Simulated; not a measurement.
# Eu4Ga4Ge4, PBE: a self-consistent calculation at fixed positions

Program: an electronic-structure code (development build), plane waves with its own PAW datasets. The cell is strained, with displaced atoms. It was generated, and needn't be a real material.

## Input

Lengths are in Å, energies in eV and positions fractional. Keys for the starting density, mixing and convergence are left out.

```yaml
crystal:
  lattice:
    - [2.179821, 3.774714, 0.002628]
    - [-2.181433, 3.775645, -0.000694]
    - [0.01405, 0.004724, 18.440063]
  atoms:
    - { symbol: Eu, position: [0.007774, 0.98345, 0.001947] }
    - { symbol: Eu, position: [0.998118, 0.987542, 0.498516] }
    - { symbol: Eu, position: [0.983723, 0.007617, 0.250491] }
    - { symbol: Eu, position: [0.984858, 0.029479, 0.751222] }
    - { symbol: Ga, position: [0.655156, 0.671827, 0.15077] }
    - { symbol: Ga, position: [0.339263, 0.308489, 0.644721] }
    - { symbol: Ga, position: [0.698613, 0.647598, 0.354039] }
    - { symbol: Ga, position: [0.355785, 0.324947, 0.847765] }
    - { symbol: Ge, position: [0.35238, 0.33018, 0.117041] }
    - { symbol: Ge, position: [0.661815, 0.68788, 0.612325] }
    - { symbol: Ge, position: [0.353291, 0.319007, 0.389004] }
    - { symbol: Ge, position: [0.658057, 0.658812, 0.884505] }
kpoints:
  mp_grid: { grid: [5, 5, 1], shift: [0.0, 0.0, 0.0] }
magnetization:
  spin_polarized: false
scf:
  occupations: { method: fermi_dirac }
  lower_state_search: "off"
hamiltonian:
  pseudopotentials: { kind: paw }
  xc: pbe
basis:
  ecutwfc: 420
```

## Result

- Free energy: -67358.2376 eV per cell, -5613.1865 eV per atom (its zero depends on the PAW datasets)
- Energy extrapolated to zero smearing: -67356.4598 eV per cell
- Valence electrons: 176
- k-points at the start of the run: 13
- Spin: not polarised

Electrons near each atom are the smooth valence density's integral over a sphere (radii in Å: Eu 1.40, Ga 1.40, Ge 1.40). The spheres may overlap, only waves up to 11 Å⁻¹ are summed, and the values aren't ionic charges.

| Atom | Electrons |
|---|---|
| Eu 1 | 14.68 |
| Eu 2 | 14.69 |
| Eu 3 | 14.75 |
| Eu 4 | 14.74 |
| Ga 5 | 12.08 |
| Ga 6 | 12.07 |
| Ga 7 | 12.07 |
| Ga 8 | 12.08 |
| Ge 9 | 12.96 |
| Ge 10 | 12.97 |
| Ge 11 | 12.96 |
| Ge 12 | 12.93 |

Long-wave Fourier components of the smooth valence density, as its integral over the cell times exp(-iG·r), in electrons:

| h k l | d, Å | Re | Im |
|---|---|---|---|
| 0 0 1 | 18.440 | -1.25 | -0.36 |
| 0 0 2 | 9.220 | -7.05 | 0.06 |
| 0 0 3 | 6.147 | -2.98 | -0.93 |
| 0 0 4 | 4.610 | -29.7 | -0.51 |
| 0 1 0 | 3.777 | 6.36 | -2.24 |
| 1 0 0 | 3.776 | 0.16 | 4.31 |
| 1 1 0 | 3.775 | 4.27 | 2.04 |
| 0 1 -1 | 3.701 | -6.00 | -0.67 |
| 1 0 1 | 3.700 | 2.95 | -2.48 |
| 0 1 1 | 3.700 | 3.74 | 2.36 |
| 1 1 1 | 3.699 | 3.10 | -1.96 |
| 1 1 -1 | 3.698 | 5.31 | -0.04 |
| 1 0 -1 | 3.698 | -5.93 | 0.50 |
| 0 0 5 | 3.688 | 5.44 | -1.13 |

This state isn't known to be the ground state.
